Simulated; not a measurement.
# Mo2Cl9, PBE: a self-consistent calculation at fixed positions

Program: an electronic-structure code (development build), plane waves with its own PAW datasets. The cell is a crystal's, with a point defect. It was generated, and needn't be a real material.

## Input

Lengths are in Å, energies in eV and positions fractional. Keys for the starting density, mixing and convergence are left out.

```yaml
crystal:
  lattice:
    - [3.730749, -0.721663, 5.468473]
    - [-2.59635, 8.160956, 0.029415]
    - [-2.759737, -0.901132, 5.423724]
  atoms:
    - { symbol: Mo, position: [0.712276, 0.715938, 0.86658] }
    - { symbol: Mo, position: [0.255023, 0.276464, 0.092536] }
    - { symbol: Cl, position: [0.28382, 0.546437, 0.292426] }
    - { symbol: Cl, position: [0.682569, 0.425268, 0.786984] }
    - { symbol: Cl, position: [0.876981, 0.63903, 0.146373] }
    - { symbol: Cl, position: [0.098444, 0.374331, 0.899999] }
    - { symbol: Cl, position: [0.463895, 0.743925, 0.735693] }
    - { symbol: Cl, position: [0.489505, 0.260472, 0.312398] }
    - { symbol: Cl, position: [0.959331, 0.156248, 0.407746] }
    - { symbol: Cl, position: [0.66417, 0.930607, 0.089853] }
    - { symbol: Cl, position: [0.333797, 0.054523, 0.945159] }
kpoints:
  mp_grid: { grid: [3, 3, 4], shift: [0.5, 0.5, 0.5] }
magnetization:
  spin_polarized: false
scf:
  occupations: { method: fermi_dirac }
  lower_state_search: "off"
hamiltonian:
  pseudopotentials: { kind: paw }
  xc: pbe
basis:
  ecutwfc: 420
```

## Result

- Free energy: -19632.0709 eV per cell, -1784.7337 eV per atom (its zero depends on the PAW datasets)
- Energy extrapolated to zero smearing: -19631.8461 eV per cell
- Valence electrons: 91
- k-points at the start of the run: 18
- Spin: not polarised

Electrons near each atom are the smooth valence density's integral over a sphere (radii in Å: Mo 1.40, Cl 1.28). The spheres may overlap, only waves up to 11 Å⁻¹ are summed, and the values aren't ionic charges.

| Atom | Electrons |
|---|---|
| Mo 1 | 12.39 |
| Mo 2 | 13.18 |
| Cl 3 | 6.13 |
| Cl 4 | 6.24 |
| Cl 5 | 6.11 |
| Cl 6 | 6.22 |
| Cl 7 | 6.22 |
| Cl 8 | 6.17 |
| Cl 9 | 6.53 |
| Cl 10 | 6.20 |
| Cl 11 | 6.26 |

Long-wave Fourier components of the smooth valence density, as its integral over the cell times exp(-iG·r), in electrons:

| h k l | d, Å | Re | Im |
|---|---|---|---|
| 0 1 0 | 8.144 | -10.6 | -5.55 |
| 1 0 0 | 5.525 | -9.60 | -0.25 |
| 1 0 1 | 5.447 | -16.5 | -7.07 |
| 1 -1 0 | 5.417 | 21.1 | 6.87 |
| 0 0 1 | 5.301 | 27.2 | -3.08 |
| 1 -1 1 | 4.864 | 13.2 | -4.50 |
| 0 1 1 | 4.800 | -16.1 | 0.05 |
| 1 1 1 | 4.253 | -8.34 | -1.38 |
| 0 1 -1 | 4.155 | 12.6 | 4.12 |
| 0 2 0 | 4.072 | -16.6 | -3.21 |
| 1 1 0 | 4.029 | -24.4 | -4.88 |
| 1 -2 0 | 3.905 | 1.68 | 3.62 |
| 1 -2 1 | 3.514 | 7.66 | 1.35 |
| 0 2 1 | 3.505 | -10.1 | 4.03 |

This state isn't known to be the ground state.
